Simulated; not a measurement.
# Bi2Ba2S8B2, PBE: a self-consistent calculation at fixed positions

Program: an electronic-structure code (development build), plane waves with its own PAW datasets. The cell matches entry 4316058 of the Crystallography Open Database, at 1.007 times its volume per atom.

## Input

Lengths are in Å, energies in eV and positions fractional. Keys for the starting density, mixing and convergence are left out.

```yaml
crystal:
  lattice:
    - [0.0, 6.259503, 0.0]
    - [7.511063, -3.129752, 0.0]
    - [1.52385, 0.0, -7.420964]
  atoms:
    - { symbol: Bi, position: [0.4535, 0.907, 0.2573] }
    - { symbol: Bi, position: [0.5465, 0.093, 0.7427] }
    - { symbol: Ba, position: [0.81908, 0.63816, 0.69226] }
    - { symbol: Ba, position: [0.18092, 0.36184, 0.30774] }
    - { symbol: S, position: [0.3411, 0.6822, 0.5497] }
    - { symbol: S, position: [0.6589, 0.3178, 0.4503] }
    - { symbol: S, position: [0.9657, 0.9314, 0.3195] }
    - { symbol: S, position: [0.0343, 0.0686, 0.6805] }
    - { symbol: S, position: [0.61098, 0.71916, 0.0688] }
    - { symbol: S, position: [0.89182, 0.28084, 0.9312] }
    - { symbol: S, position: [0.38902, 0.28084, 0.9312] }
    - { symbol: S, position: [0.10818, 0.71916, 0.0688] }
    - { symbol: B, position: [0.8969, 0.7938, 0.1556] }
    - { symbol: B, position: [0.1031, 0.2062, 0.8444] }
kpoints:
  mp_grid: { grid: [3, 3, 3], shift: [0.0, 0.5, 0.0] }
magnetization:
  spin_polarized: false
scf:
  occupations: { method: fermi_dirac }
  lower_state_search: "off"
hamiltonian:
  pseudopotentials: { kind: paw }
  xc: pbe
basis:
  ecutwfc: 420
```

## Result

- Free energy: -44233.7694 eV per cell, -3159.5550 eV per atom (its zero depends on the PAW datasets)
- Energy extrapolated to zero smearing: -44233.7694 eV per cell
- Valence electrons: 104
- k-points at the start of the run: 10
- Spin: not polarised

Electrons near each atom are the smooth valence density's integral over a sphere (radii in Å: Bi 1.40, Ba 1.40, S 1.32, B 1.15). The spheres may overlap, only waves up to 11 Å⁻¹ are summed, and the values aren't ionic charges.

| Atom | Electrons |
|---|---|
| Bi 1 | 12.69 |
| Bi 2 | 12.69 |
| Ba 3 | 7.33 |
| Ba 4 | 7.33 |
| S 5 | 5.28 |
| S 6 | 5.28 |
| S 7 | 5.54 |
| S 8 | 5.54 |
| S 9 | 5.49 |
| S 10 | 5.49 |
| S 11 | 5.49 |
| S 12 | 5.49 |
| B 13 | 3.38 |
| B 14 | 3.38 |

Long-wave Fourier components of the smooth valence density, as the integral over the cell of the density times exp(-iG·r), in electrons:

| h k l | d, Å | Re | Im |
|---|---|---|---|
| 0 0 1 | 7.421 | 0.50 | 0.00 |
| 0 1 0 | 7.357 | 14.0 | 0.00 |
| 0 1 1 | 5.846 | 15.8 | 0.00 |
| 1 0 0 | 5.760 | -9.25 | 0.00 |
| 1 -1 0 | 5.760 | -9.25 | 0.00 |
| 0 1 -1 | 4.767 | -15.2 | 0.00 |
| 1 -1 -1 | 4.734 | -8.53 | 0.00 |
| 1 0 1 | 4.734 | -8.53 | 0.00 |
| 1 0 -1 | 4.386 | 11.9 | 0.00 |
| 1 -1 1 | 4.386 | 11.9 | 0.00 |
| 1 1 0 | 3.861 | -10.1 | 0.00 |
| 1 -2 0 | 3.861 | -10.1 | 0.00 |
| 0 0 2 | 3.711 | -16.8 | 0.00 |
| 0 2 0 | 3.679 | -10.1 | 0.00 |

This state isn't known to be the ground state.
